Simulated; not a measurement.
# BeCs4As2, r2SCAN: a self-consistent calculation at fixed positions

Program: an electronic-structure code (development build), plane waves with its own PAW datasets. The cell is a known structure type with other elements put in, then strained and with its atoms displaced. It was generated, and needn't be a real material.

## Input

Lengths are in Å, energies in eV and positions fractional. Keys for the starting density, mixing and convergence are left out.

```yaml
crystal:
  lattice:
    - [3.304825, 5.545863, 0.225031]
    - [-2.88825, 5.305354, 0.016536]
    - [0.176782, -3.405928, 8.935382]
  atoms:
    - { symbol: Be, position: [0.015113, 0.996476, 0.000822] }
    - { symbol: Cs, position: [0.351825, 0.413273, 0.137934] }
    - { symbol: Cs, position: [0.618113, 0.633935, 0.869344] }
    - { symbol: As, position: [0.067553, 0.071501, 0.236728] }
    - { symbol: As, position: [0.92626, 0.918569, 0.755661] }
    - { symbol: Cs, position: [0.18857, 0.228334, 0.635408] }
    - { symbol: Cs, position: [0.781362, 0.793934, 0.386086] }
kpoints:
  mp_grid: { grid: [3, 4, 2], shift: [0.5, 0.0, 0.5] }
magnetization:
  spin_polarized: false
scf:
  occupations: { method: fermi_dirac }
  lower_state_search: "off"
hamiltonian:
  pseudopotentials: { kind: paw }
  xc: r2scan
basis:
  ecutwfc: 500
```

## Result

- Free energy: -32569.7326 eV per cell, -4652.8189 eV per atom (its zero depends on the PAW datasets)
- Energy extrapolated to zero smearing: -32569.7325 eV per cell
- Valence electrons: 68
- k-points at the start of the run: 12
- Spin: not polarised

Electrons near each atom are the smooth valence density's integral over a sphere (radii in Å: Be 1.31, Cs 1.40, As 1.40). The spheres may overlap, only waves up to 11 Å⁻¹ are summed, and the values aren't ionic charges.

| Atom | Electrons |
|---|---|
| Be 1 | 1.80 |
| Cs 2 | 6.69 |
| Cs 3 | 6.69 |
| As 4 | 14.09 |
| As 5 | 14.06 |
| Cs 6 | 6.69 |
| Cs 7 | 6.69 |

Long-wave Fourier components of the smooth valence density, as its integral over the cell times exp(-iG·r), in electrons:

| h k l | d, Å | Re | Im |
|---|---|---|---|
| 0 0 1 | 8.994 | 2.86 | 0.54 |
| 1 0 0 | 5.516 | 21.0 | -0.10 |
| 1 1 -1 | 5.262 | 18.3 | 1.07 |
| 1 1 0 | 5.095 | 7.26 | 0.44 |
| 0 1 0 | 5.067 | 18.2 | 1.91 |
| 1 0 -1 | 4.986 | 5.04 | -1.63 |
| 0 1 -1 | 4.907 | 4.70 | 0.19 |
| 0 0 2 | 4.497 | -25.4 | -1.19 |
| 1 0 1 | 4.462 | -13.9 | -1.09 |
| 1 1 -2 | 4.137 | -16.5 | 0.73 |
| 0 1 1 | 4.047 | -13.1 | 0.34 |
| 1 1 1 | 3.903 | -1.40 | -2.28 |
| 0 1 -2 | 3.811 | -3.45 | 0.27 |
| 1 0 -2 | 3.719 | -3.79 | 3.31 |

This state isn't known to be the ground state.
